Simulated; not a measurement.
# NiO2Ag2, a composed functional: a self-consistent calculation at fixed positions

Program: an electronic-structure code (development build), plane waves with its own PAW datasets. The cell is a known structure type with other elements put in, at an estimated volume. It was generated, and needn't be a real material.

## Input

Lengths are in Å, energies in eV and positions fractional. Keys for the starting density, mixing and convergence are left out.

```yaml
crystal:
  lattice:
    - [0.0, 2.988732, 0.0]
    - [4.526002, 0.0, 0.0]
    - [2.263001, 1.494366, -4.917085]
  atoms:
    - { symbol: Ni, position: [0.0, 0.0, 0.0] }
    - { symbol: O, position: [0.3627, 0.8627, 0.2746] }
    - { symbol: O, position: [0.6373, 0.1373, 0.7254] }
    - { symbol: Ag, position: [0.35758, 0.35758, 0.28484] }
    - { symbol: Ag, position: [0.64242, 0.64242, 0.71516] }
kpoints:
  mp_grid: { grid: [6, 5, 4], shift: [0.5, 0.5, 0.0] }
magnetization:
  spin_polarized: false
scf:
  occupations: { method: fermi_dirac }
  lower_state_search: "off"
hamiltonian:
  pseudopotentials: { kind: paw }
  xc: { exchange: { pbe: 0.42, rpbe: 0.58 }, correlation: lyp }
basis:
  ecutwfc: 420
```

## Result

- Free energy: -22162.6213 eV per cell, -4432.5243 eV per atom (its zero depends on the PAW datasets)
- Energy extrapolated to zero smearing: -22162.6010 eV per cell
- Valence electrons: 68
- k-points at the start of the run: 60
- Spin: not polarised

Electrons near each atom are the smooth valence density's integral over a sphere (radii in Å: Ni 1.38, O 0.95, Ag 1.40). The spheres may overlap, only waves up to 11 Å⁻¹ are summed, and the values aren't ionic charges.

| Atom | Electrons |
|---|---|
| Ni 1 | 17.73 |
| O 2 | 5.58 |
| O 3 | 5.58 |
| Ag 4 | 17.97 |
| Ag 5 | 17.97 |

Long-wave Fourier components of the smooth valence density, as the integral over the cell of the density times exp(-iG·r), in electrons:

| h k l | d, Å | Re | Im |
|---|---|---|---|
| 0 0 1 | 4.917 | 7.34 | 0.00 |
| 0 1 0 | 4.112 | 3.00 | 0.00 |
| 0 1 1 | 4.112 | 3.00 | 0.00 |
| 1 0 0 | 2.860 | -7.58 | 0.00 |
| 1 0 1 | 2.860 | -7.58 | 0.00 |
| 0 1 2 | 2.655 | 26.4 | 0.00 |
| 0 1 -1 | 2.655 | 26.4 | 0.00 |
| 1 1 1 | 2.494 | 26.3 | 0.00 |
| 1 -1 0 | 2.494 | 26.3 | 0.00 |
| 0 0 2 | 2.458 | -14.4 | 0.00 |
| 0 2 1 | 2.263 | 38.1 | 0.00 |
| 1 1 0 | 2.224 | 8.32 | 0.00 |
| 1 1 2 | 2.224 | 8.32 | 0.00 |
| 1 -1 1 | 2.224 | 8.32 | 0.00 |

This state isn't known to be the ground state. Spin polarisation was switched off, and a magnetic state may lie much lower.
